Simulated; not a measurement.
# SLu, a composed functional: a self-consistent calculation at fixed positions

Program: an electronic-structure code (development build), plane waves with its own PAW datasets. The cell is a known structure type with other elements put in, then strained and with its atoms displaced. It was generated, and needn't be a real material.

## Input

Lengths are in Å, energies in eV and positions fractional. Keys for the starting density, mixing and convergence are left out.

```yaml
crystal:
  lattice:
    - [0.04213, 2.65976, 2.619204]
    - [2.553705, 0.049115, 2.612218]
    - [2.628849, 2.727918, -0.026028]
  atoms:
    - { symbol: S, position: [0.507899, 0.487379, 0.506517] }
    - { symbol: Lu, position: [0.006459, 0.008807, 0.005028] }
kpoints:
  mp_grid: { grid: [6, 6, 6], shift: [0.5, 0.0, 0.5] }
magnetization:
  spin_polarized: false
scf:
  occupations: { method: gaussian, width: 0.0413 }
  lower_state_search: "off"
hamiltonian:
  pseudopotentials: { kind: paw }
  xc: { exchange: { slater: 0.84, b88: 0.16 }, correlation: vwn5 }
basis:
  ecutwfc: 420
```

## Result

- Free energy: -15432.8872 eV per cell, -7716.4436 eV per atom (its zero depends on the PAW datasets)
- Energy extrapolated to zero smearing: -15432.8869 eV per cell
- Valence electrons: 31
- k-points at the start of the run: 108
- Spin: not polarised

Electrons near each atom are the smooth valence density's integral over a sphere (radii in Å: S 1.32, Lu 1.40). The spheres may overlap, only waves up to 11 Å⁻¹ are summed, and the values aren't ionic charges.

| Atom | Electrons |
|---|---|
| S 1 | 5.67 |
| Lu 2 | 23.20 |

Long-wave Fourier components of the smooth valence density, as the integral over the cell of the density times exp(-iG·r), in electrons:

| h k l | d, Å | Re | Im |
|---|---|---|---|
| 0 0 1 | 3.092 | 14.7 | -0.44 |
| 1 1 1 | 3.052 | 14.5 | -2.19 |
| 1 0 0 | 2.987 | 14.5 | -0.56 |
| 0 1 0 | 2.976 | 14.5 | -1.17 |
| 1 0 1 | 2.667 | 18.1 | -1.34 |
| 1 1 0 | 2.628 | 17.8 | -1.46 |
| 0 1 1 | 2.568 | 17.4 | -1.28 |
| 1 1 2 | 1.893 | 12.3 | -1.90 |
| 0 1 -1 | 1.879 | 12.3 | -0.20 |
| 2 1 1 | 1.866 | 12.0 | -1.97 |
| 1 0 -1 | 1.849 | 12.0 | -0.11 |
| 1 2 1 | 1.826 | 11.6 | -2.01 |
| 1 -1 0 | 1.810 | 11.7 | 0.10 |
| 1 0 2 | 1.626 | 9.54 | -0.99 |

This state isn't known to be the ground state.
